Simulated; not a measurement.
# Hf2V4, a composed functional: a self-consistent calculation at fixed positions

Program: an electronic-structure code (development build), plane waves with its own PAW datasets. The cell matches entry 1538991 of the Crystallography Open Database, at 1.047 times its volume per atom.

## Input

Lengths are in Å, energies in eV and positions fractional. Keys for the starting density, mixing and convergence are left out.

```yaml
crystal:
  lattice:
    - [0.0, 3.75097498, 3.75097498]
    - [3.75097498, 0.0, 3.75097498]
    - [3.75097498, 3.75097498, 0.0]
  atoms:
    - { symbol: Hf, position: [0.0, 0.0, 0.0] }
    - { symbol: Hf, position: [0.25, 0.25, 0.25] }
    - { symbol: V, position: [0.625, 0.625, 0.625], spin: 2.0 }
    - { symbol: V, position: [0.125, 0.625, 0.625], spin: -2.0 }
    - { symbol: V, position: [0.625, 0.625, 0.125], spin: 2.0 }
    - { symbol: V, position: [0.625, 0.125, 0.625], spin: -2.0 }
kpoints:
  mp_grid: { grid: [4, 4, 4], shift: [0, 0, 0] }
magnetization:
  spin_polarized: true
scf:
  occupations: { method: fermi_dirac, width: 0.0744 }
hamiltonian:
  pseudopotentials: { kind: paw }
  xc:
    exchange: pbe
    correlation: pbe
    exx: { coeff: 0.313, omega: 0.174 }
basis:
  ecutwfc: 420
```

## Result

- Free energy: -43086.4063 eV per cell, -7181.0677 eV per atom (its zero depends on the PAW datasets)
- Energy extrapolated to zero smearing: -43086.3750 eV per cell
- Valence electrons: 104
- k-points at the start of the run: 18
- Spin: collinear
- Total spin moment of the cell: about 2.5 μB

Electrons near each atom are the smooth valence density's integral over a sphere (radii in Å: Hf 1.40, V 1.40). The spheres may overlap, only waves up to 11 Å⁻¹ are summed, and the values aren't ionic charges. The spin moments are the program's own, from other spheres that don't overlap.

| Atom | Electrons | Spin moment, μB |
|---|---|---|
| Hf 1 | 23.83 | 0.21 |
| Hf 2 | 23.83 | 0.21 |
| V 3 | 12.28 | -1.68 |
| V 4 | 12.27 | 2.31 |
| V 5 | 12.28 | -1.68 |
| V 6 | 12.27 | 2.31 |

Long-wave Fourier components of the smooth valence density, as its integral over the cell times exp(-iG·r), in electrons:

| h k l | d, Å | Re | Im |
|---|---|---|---|
| 0 0 1 | 4.331 | 6.44 | -6.44 |
| 0 1 0 | 4.331 | 6.35 | -6.35 |
| 1 0 0 | 4.331 | 6.35 | -6.35 |
| 1 1 1 | 4.331 | 6.44 | 6.44 |
| 1 1 0 | 3.751 | 0.00 | -0.12 |
| 0 1 -1 | 2.652 | 31.8 | 0.00 |
| 1 0 -1 | 2.652 | 31.8 | 0.00 |
| 1 1 2 | 2.652 | 31.7 | 0.00 |
| 1 2 1 | 2.652 | 31.8 | 0.00 |
| 1 -1 0 | 2.652 | 31.4 | 0.00 |
| 2 1 1 | 2.652 | 31.8 | 0.00 |
| 0 1 2 | 2.262 | 22.9 | 22.9 |
| 0 2 1 | 2.262 | 23.0 | 23.0 |
| 1 0 2 | 2.262 | 22.9 | 22.9 |

This state isn't known to be the ground state.
